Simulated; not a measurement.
# HgN2Cl2Sc3SnB, a composed functional: a self-consistent calculation at fixed positions

Program: an electronic-structure code (development build), plane waves with its own PAW datasets. The cell is a stack of two films. It was generated, and needn't be a real material.

## Input

Lengths are in Å, energies in eV and positions fractional. Keys for the starting density, mixing and convergence are left out.

```yaml
crystal:
  lattice:
    - [4.480713, 0.134535, 0.16462]
    - [-0.160748, -5.20436, -0.052107]
    - [0.406886, 0.107789, 10.508016]
  atoms:
    - { symbol: Hg, position: [0.471119, 0.017547, 0.273361] }
    - { symbol: "N", position: [0.549889, 0.679001, 0.426371] }
    - { symbol: "N", position: [0.55238, 0.16821, 0.140251] }
    - { symbol: Cl, position: [0.019035, 0.229947, 0.434545] }
    - { symbol: Cl, position: [0.089688, 0.728117, 0.12309] }
    - { symbol: Sc, position: [0.838387, 0.253979, 0.667281] }
    - { symbol: Sc, position: [0.330922, 0.75096, 0.677404] }
    - { symbol: Sc, position: [0.793675, 0.715958, 0.876279] }
    - { symbol: Sn, position: [0.22759, 0.268129, 0.85814] }
    - { symbol: B, position: [0.806181, 0.802914, 0.668066] }
kpoints:
  mp_grid: { grid: [4, 4, 2], shift: [0.5, 0.5, 0.5] }
magnetization:
  spin_polarized: false
scf:
  occupations: { method: cold, width: 0.0637 }
  lower_state_search: "off"
hamiltonian:
  pseudopotentials: { kind: paw }
  xc: { exchange: r2scan, correlation: pbesol }
basis:
  ecutwfc: 500
```

## Result

- Free energy: -29413.9873 eV per cell, -2941.3987 eV per atom (its zero depends on the PAW datasets)
- Energy extrapolated to zero smearing: -29413.9858 eV per cell
- Valence electrons: 94
- k-points at the start of the run: 16
- Spin: not polarised

Electrons near each atom are the smooth valence density's integral over a sphere (radii in Å: Hg 1.40, N 1.02, Cl 1.28, Sc 1.40, Sn 1.40, B 1.15). The spheres may overlap, only waves up to 11 Å⁻¹ are summed, and the values aren't ionic charges.

| Atom | Electrons |
|---|---|
| Hg 1 | 19.26 |
| N 2 | 4.22 |
| N 3 | 5.03 |
| Cl 4 | 6.20 |
| Cl 5 | 6.15 |
| Sc 6 | 9.47 |
| Sc 7 | 9.60 |
| Sc 8 | 9.35 |
| Sn 9 | 12.25 |
| B 10 | 2.77 |

Long-wave Fourier components of the smooth valence density, as its integral over the cell times exp(-iG·r), in electrons:

| h k l | d, Å | Re | Im |
|---|---|---|---|
| 0 0 1 | 10.485 | -0.81 | 6.03 |
| 0 0 2 | 5.242 | -23.8 | 5.85 |
| 0 1 0 | 5.197 | 14.2 | -2.22 |
| 0 1 -1 | 4.688 | -2.04 | 19.2 |
| 0 1 1 | 4.625 | -3.54 | -16.6 |
| 1 0 0 | 4.465 | -9.00 | -4.29 |
| 1 0 1 | 4.223 | 1.45 | 14.5 |
| 1 0 -1 | 4.002 | 5.24 | -21.3 |
| 0 1 -2 | 3.722 | -20.1 | 2.72 |
| 0 1 2 | 3.660 | -9.03 | 0.39 |
| 1 0 2 | 3.531 | 17.3 | 2.51 |
| 0 0 3 | 3.495 | 0.09 | 6.85 |
| 1 -1 0 | 3.491 | -10.6 | 2.97 |
| 1 -1 1 | 3.384 | -1.22 | 3.97 |

This state isn't known to be the ground state.
